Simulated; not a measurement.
# S2Na2F2, PBE: a self-consistent calculation at fixed positions

Program: an electronic-structure code (development build), plane waves with its own PAW datasets. The cell is a known structure type with other elements put in, at an estimated volume. It was generated, and needn't be a real material.

## Input

Lengths are in Å, energies in eV and positions fractional. Keys for the starting density, mixing and convergence are left out.

```yaml
crystal:
  lattice:
    - [3.809531, 0.0, 0.0]
    - [0.0, 3.809531, 0.0]
    - [0.0, 0.0, 6.628335]
  atoms:
    - { symbol: S, position: [0.25, 0.25, 0.6493] }
    - { symbol: S, position: [0.75, 0.75, 0.3507] }
    - { symbol: Na, position: [0.25, 0.25, 0.22921] }
    - { symbol: Na, position: [0.75, 0.75, 0.77079] }
    - { symbol: F, position: [0.75, 0.25, 0.0] }
    - { symbol: F, position: [0.25, 0.75, 0.0] }
kpoints:
  mp_grid: { grid: [5, 5, 3], shift: [0.5, 0.5, 0.5] }
magnetization:
  spin_polarized: false
scf:
  occupations: { method: fermi_dirac }
  lower_state_search: "off"
hamiltonian:
  pseudopotentials: { kind: paw }
  xc: pbe
basis:
  ecutwfc: 420
```

## Result

- Free energy: -6392.1418 eV per cell, -1065.3570 eV per atom (its zero depends on the PAW datasets)
- Energy extrapolated to zero smearing: -6392.0241 eV per cell
- Valence electrons: 44
- k-points at the start of the run: 12
- Spin: not polarised

Electrons near each atom are the smooth valence density's integral over a sphere (radii in Å: S 1.32, Na 1.40, F 0.96). The spheres may overlap, only waves up to 11 Å⁻¹ are summed, and the values aren't ionic charges.

| Atom | Electrons |
|---|---|
| S 1 | 4.84 |
| S 2 | 4.84 |
| Na 3 | 8.39 |
| Na 4 | 8.39 |
| F 5 | 6.57 |
| F 6 | 6.57 |

Long-wave Fourier components of the smooth valence density, as its integral over the cell times exp(-iG·r), in electrons:

| h k l | d, Å | Re | Im |
|---|---|---|---|
| 0 0 1 | 6.628 | 9.76 | 0.00 |
| 0 0 2 | 3.314 | -3.41 | 0.00 |
| 0 1 1 | 3.303 | -9.05 | 0.00 |
| 0 1 -1 | 3.303 | 9.05 | 0.00 |
| 1 0 1 | 3.303 | -9.05 | 0.00 |
| 1 0 -1 | 3.303 | 9.05 | 0.00 |
| 1 1 0 | 2.694 | -6.42 | 0.00 |
| 1 -1 0 | 2.694 | 6.42 | 0.00 |
| 0 1 2 | 2.500 | -6.45 | 0.00 |
| 0 1 -2 | 2.500 | 6.45 | 0.00 |
| 1 0 2 | 2.500 | -6.45 | 0.00 |
| 1 0 -2 | 2.500 | 6.45 | 0.00 |
| 1 1 1 | 2.495 | 10.1 | 0.00 |
| 1 1 -1 | 2.495 | 10.1 | 0.00 |

This state isn't known to be the ground state.
